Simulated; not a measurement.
# Sr4O6Cl2Mn2Fe, PBE: a self-consistent calculation at fixed positions

Program: an electronic-structure code (development build), plane waves with its own PAW datasets. The cell is a crystal's, with a point defect. It was generated, and needn't be a real material.

## Input

Lengths are in Å, energies in eV and positions fractional. Keys for the starting density, mixing and convergence are left out.

```yaml
crystal:
  lattice:
    - [3.814263, -0.015385, 0.003686]
    - [-0.015385, 3.793105, 0.000616]
    - [0.01414, 0.002364, 14.645379]
  atoms:
    - { symbol: Sr, position: [0.241395, 0.241995, 0.347522] }
    - { symbol: Sr, position: [0.742105, 0.756849, 0.645901] }
    - { symbol: O, position: [0.69799, 0.289429, 0.225787] }
    - { symbol: O, position: [0.276244, 0.759897, 0.229095] }
    - { symbol: O, position: [0.303892, 0.755223, 0.774789] }
    - { symbol: O, position: [0.728707, 0.269902, 0.761622] }
    - { symbol: Cl, position: [0.702936, 0.782546, 0.43411] }
    - { symbol: Cl, position: [0.327657, 0.244242, 0.576019] }
    - { symbol: O, position: [0.747673, 0.710645, 0.063291] }
    - { symbol: O, position: [0.264013, 0.210834, 0.945843] }
    - { symbol: Sr, position: [0.227114, 0.244349, 0.082983] }
    - { symbol: Sr, position: [0.708004, 0.785927, 0.919733] }
    - { symbol: Mn, position: [0.815405, 0.706018, 0.208675] }
    - { symbol: Mn, position: [0.248804, 0.229806, 0.803218] }
    - { symbol: Fe, position: [0.231941, 0.811778, 0.494829] }
kpoints:
  mp_grid: { grid: [5, 5, 2], shift: [0.0, 0.5, 0.0] }
magnetization:
  spin_polarized: false
scf:
  occupations: { method: fermi_dirac }
  lower_state_search: "off"
hamiltonian:
  pseudopotentials: { kind: paw }
  xc: pbe
basis:
  ecutwfc: 420
```

## Result

- Free energy: -32025.1803 eV per cell, -2135.0120 eV per atom (its zero depends on the PAW datasets)
- Energy extrapolated to zero smearing: -32024.9062 eV per cell
- Valence electrons: 136
- k-points at the start of the run: 26
- Spin: not polarised

Electrons near each atom are the smooth valence density's integral over a sphere (radii in Å: Sr 1.40, O 0.95, Cl 1.28, Mn 1.40, Fe 1.40). The spheres may overlap, only waves up to 11 Å⁻¹ are summed, and the values aren't ionic charges.

| Atom | Electrons |
|---|---|
| Sr 1 | 8.23 |
| Sr 2 | 8.23 |
| O 3 | 5.76 |
| O 4 | 5.69 |
| O 5 | 5.66 |
| O 6 | 5.64 |
| Cl 7 | 6.65 |
| Cl 8 | 6.55 |
| O 9 | 5.65 |
| O 10 | 5.71 |
| Sr 11 | 8.36 |
| Sr 12 | 8.29 |
| Mn 13 | 15.82 |
| Mn 14 | 15.07 |
| Fe 15 | 16.72 |

Long-wave Fourier components of the smooth valence density, as its integral over the cell times exp(-iG·r), in electrons:

| h k l | d, Å | Re | Im |
|---|---|---|---|
| 0 0 1 | 14.645 | 0.14 | -1.09 |
| 0 0 2 | 7.323 | -10.1 | 0.72 |
| 0 0 3 | 4.882 | -25.4 | 1.14 |
| 1 0 0 | 3.814 | -3.31 | -13.6 |
| 0 1 0 | 3.793 | 5.04 | 11.6 |
| 1 0 1 | 3.693 | 13.3 | 4.06 |
| 1 0 -1 | 3.689 | -11.2 | 17.1 |
| 0 1 1 | 3.672 | 9.01 | -7.04 |
| 0 1 -1 | 3.672 | -19.6 | -18.6 |
| 0 0 4 | 3.661 | 22.7 | 0.82 |
| 1 0 2 | 3.385 | 14.7 | -14.7 |
| 1 0 -2 | 3.380 | -16.3 | -9.02 |
| 0 1 2 | 3.369 | 20.3 | 17.1 |
| 0 1 -2 | 3.368 | -2.81 | 5.19 |

This state isn't known to be the ground state.
